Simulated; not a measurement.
# Nd8Au8, PBE: a self-consistent calculation at fixed positions

Program: an electronic-structure code (development build), plane waves with its own PAW datasets. The cell is strained, with displaced atoms. It was generated, and needn't be a real material.

## Input

Lengths are in Å, energies in eV and positions fractional. Keys for the starting density, mixing and convergence are left out.

```yaml
crystal:
  lattice:
    - [7.177294, 0.088609, -0.048667]
    - [0.088609, 7.272082, 0.013083]
    - [-0.048667, 0.013083, 7.394492]
  atoms:
    - { symbol: Nd, position: [0.247685, 0.245862, 0.239257] }
    - { symbol: Nd, position: [0.231201, 0.243667, 0.744006] }
    - { symbol: Nd, position: [0.24624, 0.763509, 0.245067] }
    - { symbol: Nd, position: [0.249605, 0.741964, 0.746835] }
    - { symbol: Nd, position: [0.74198, 0.251808, 0.266237] }
    - { symbol: Nd, position: [0.750903, 0.246254, 0.733398] }
    - { symbol: Nd, position: [0.758921, 0.749239, 0.250712] }
    - { symbol: Nd, position: [0.767357, 0.758805, 0.747065] }
    - { symbol: Au, position: [0.994826, 0.007613, 0.998481] }
    - { symbol: Au, position: [0.978124, 0.996827, 0.497465] }
    - { symbol: Au, position: [0.000678, 0.509794, 0.003906] }
    - { symbol: Au, position: [0.004483, 0.510486, 0.515415] }
    - { symbol: Au, position: [0.495802, 0.988875, 0.009168] }
    - { symbol: Au, position: [0.499651, 0.006269, 0.492911] }
    - { symbol: Au, position: [0.499804, 0.513886, 0.980561] }
    - { symbol: Au, position: [0.488716, 0.500667, 0.503247] }
kpoints:
  mp_grid: { grid: [3, 3, 3], shift: [0.5, 0.0, 0.0] }
magnetization:
  spin_polarized: false
scf:
  occupations: { method: fermi_dirac }
  lower_state_search: "off"
hamiltonian:
  pseudopotentials: { kind: paw }
  xc: pbe
basis:
  ecutwfc: 420
```

## Result

- Free energy: -163841.4099 eV per cell, -10240.0881 eV per atom (its zero depends on the PAW datasets)
- Energy extrapolated to zero smearing: -163839.0169 eV per cell
- Valence electrons: 264
- k-points at the start of the run: 14
- Spin: not polarised

Electrons near each atom are the smooth valence density's integral over a sphere (radii in Å: Nd 1.40, Au 1.40). The spheres may overlap, only waves up to 11 Å⁻¹ are summed, and the values aren't ionic charges.

| Atom | Electrons |
|---|---|
| Nd 1 | 11.56 |
| Nd 2 | 11.56 |
| Nd 3 | 11.57 |
| Nd 4 | 11.59 |
| Nd 5 | 11.57 |
| Nd 6 | 11.58 |
| Nd 7 | 11.57 |
| Nd 8 | 11.59 |
| Au 9 | 17.91 |
| Au 10 | 17.95 |
| Au 11 | 17.89 |
| Au 12 | 17.93 |
| Au 13 | 17.88 |
| Au 14 | 17.90 |
| Au 15 | 17.86 |
| Au 16 | 17.88 |

Long-wave Fourier components of the smooth valence density, as its integral over the cell times exp(-iG·r), in electrons:

| h k l | d, Å | Re | Im |
|---|---|---|---|
| 0 0 1 | 7.394 | -2.33 | 1.88 |
| 0 1 0 | 7.270 | 2.01 | 3.81 |
| 1 0 0 | 7.175 | 3.21 | 0.62 |
| 0 1 1 | 5.194 | -0.14 | -1.80 |
| 1 0 -1 | 5.184 | 0.25 | -5.85 |
| 0 1 -1 | 5.174 | 0.27 | 9.12 |
| 1 1 0 | 5.171 | 0.15 | 4.27 |
| 1 0 1 | 5.115 | 0.36 | -0.98 |
| 1 -1 0 | 5.045 | -0.18 | 2.80 |
| 1 1 -1 | 4.251 | -1.04 | -9.95 |
| 1 1 1 | 4.224 | -2.66 | -4.58 |
| 1 -1 -1 | 4.191 | 5.03 | -1.80 |
| 1 -1 1 | 4.144 | -1.52 | 2.92 |
| 0 0 2 | 3.697 | 43.8 | -3.06 |

This state isn't known to be the ground state.
